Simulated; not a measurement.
# KHSiBa, r2SCAN: a self-consistent calculation at fixed positions

Program: an electronic-structure code (development build), plane waves with its own PAW datasets. The cell is a known structure type with other elements put in, then strained and with its atoms displaced. It was generated, and needn't be a real material.

## Input

Lengths are in Å, energies in eV and positions fractional. Keys for the starting density, mixing and convergence are left out.

```yaml
crystal:
  lattice:
    - [4.541818, 0.010048, 0.005115]
    - [-2.262208, 3.949238, 0.042884]
    - [0.006267, 0.064289, 5.628755]
  atoms:
    - { symbol: K, position: [0.974726, 0.005756, 0.004483] }
    - { symbol: H, position: [0.69256, 0.338845, 0.872899] }
    - { symbol: Si, position: [0.336004, 0.656861, 0.465399] }
    - { symbol: Ba, position: [0.669141, 0.327349, 0.533109] }
kpoints:
  mp_grid: { grid: [5, 5, 3], shift: [0.0, 0.5, 0.5] }
magnetization:
  spin_polarized: false
scf:
  occupations: { method: fermi_dirac }
  lower_state_search: "off"
hamiltonian:
  pseudopotentials: { kind: paw }
  xc: r2scan
basis:
  ecutwfc: 500
```

## Result

- Free energy: -8158.9210 eV per cell, -2039.7302 eV per atom (its zero depends on the PAW datasets)
- Energy extrapolated to zero smearing: -8158.8816 eV per cell
- Valence electrons: 24
- k-points at the start of the run: 38
- Spin: not polarised

Electrons near each atom are the smooth valence density's integral over a sphere (radii in Å: K 1.40, H 0.66, Si 1.40, Ba 1.40). The spheres may overlap, only waves up to 11 Å⁻¹ are summed, and the values aren't ionic charges.

| Atom | Electrons |
|---|---|
| K 1 | 7.85 |
| H 2 | 0.72 |
| Si 3 | 3.32 |
| Ba 4 | 7.72 |

Long-wave Fourier components of the smooth valence density, as its integral over the cell times exp(-iG·r), in electrons:

| h k l | d, Å | Re | Im |
|---|---|---|---|
| 0 0 1 | 5.628 | -1.71 | 1.36 |
| 0 1 0 | 3.954 | 2.08 | -3.91 |
| 1 0 0 | 3.946 | 2.17 | 4.64 |
| 1 -1 0 | 3.931 | 1.76 | -2.04 |
| 0 1 1 | 3.270 | 9.04 | 0.85 |
| 1 0 1 | 3.251 | 6.16 | -1.41 |
| 1 -1 -1 | 3.237 | 6.09 | 3.42 |
| 1 0 -1 | 3.211 | 8.96 | -0.14 |
| 1 -1 1 | 3.208 | 8.81 | 1.66 |
| 0 1 -1 | 3.201 | 6.01 | 2.26 |
| 0 0 2 | 2.814 | 8.39 | -0.33 |
| 0 1 2 | 2.318 | 2.76 | -1.69 |
| 1 0 2 | 2.305 | 2.87 | 1.67 |
| 1 -1 -2 | 2.298 | 2.77 | -0.18 |

This state isn't known to be the ground state.
